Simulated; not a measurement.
# CaPb3Sn, BLYP: a self-consistent calculation at fixed positions

Program: an electronic-structure code (development build), plane waves with its own PAW datasets. The cell is a crystal's, with a point defect. It was generated, and needn't be a real material.

## Input

Lengths are in Å, energies in eV and positions fractional. Keys for the starting density, mixing and convergence are left out.

```yaml
crystal:
  lattice:
    - [5.217077, -0.003482, 0.090462]
    - [-0.003482, 5.328261, -0.013059]
    - [0.090462, -0.013059, 5.27121]
  atoms:
    - { symbol: Ca, position: [0.994357, 0.002605, 0.995985] }
    - { symbol: Pb, position: [0.004872, 0.50385, 0.49119] }
    - { symbol: Pb, position: [0.489587, 0.998332, 0.496465] }
    - { symbol: Pb, position: [0.507008, 0.498037, 0.006067] }
    - { symbol: Sn, position: [0.05255, 0.46631, 0.991678] }
kpoints:
  mp_grid: { grid: [4, 4, 4], shift: [0.5, 0.5, 0.5] }
magnetization:
  spin_polarized: false
scf:
  occupations: { method: fermi_dirac }
  lower_state_search: "off"
hamiltonian:
  pseudopotentials: { kind: paw }
  xc: blyp
basis:
  ecutwfc: 420
```

## Result

- Free energy: -43662.7861 eV per cell, -8732.5572 eV per atom (its zero depends on the PAW datasets)
- Energy extrapolated to zero smearing: -43662.7352 eV per cell
- Valence electrons: 66
- k-points at the start of the run: 32
- Spin: not polarised

Electrons near each atom are the smooth valence density's integral over a sphere (radii in Å: Ca 1.40, Pb 1.40, Sn 1.40). The spheres may overlap, only waves up to 11 Å⁻¹ are summed, and the values aren't ionic charges.

| Atom | Electrons |
|---|---|
| Ca 1 | 8.68 |
| Pb 2 | 12.18 |
| Pb 3 | 11.98 |
| Pb 4 | 12.27 |
| Sn 5 | 12.94 |

Long-wave Fourier components of the smooth valence density, as its integral over the cell times exp(-iG·r), in electrons:

| h k l | d, Å | Re | Im |
|---|---|---|---|
| 0 1 0 | 5.328 | -14.4 | -2.29 |
| 0 0 1 | 5.269 | 8.20 | -0.49 |
| 1 0 0 | 5.215 | 7.59 | -3.98 |
| 1 0 1 | 3.772 | 6.86 | -0.95 |
| 0 1 -1 | 3.756 | -12.2 | -2.91 |
| 0 1 1 | 3.737 | -11.9 | -2.26 |
| 1 -1 0 | 3.729 | -10.8 | 4.36 |
| 1 1 0 | 3.725 | -12.1 | 0.75 |
| 1 0 -1 | 3.644 | 6.40 | -2.31 |
| 1 -1 1 | 3.085 | 21.3 | 4.66 |
| 1 1 1 | 3.072 | 20.3 | 1.01 |
| 1 1 -1 | 3.011 | 19.9 | 0.98 |
| 1 -1 -1 | 3.004 | 21.2 | 4.42 |
| 0 2 0 | 2.664 | 31.0 | 2.81 |

This state isn't known to be the ground state.
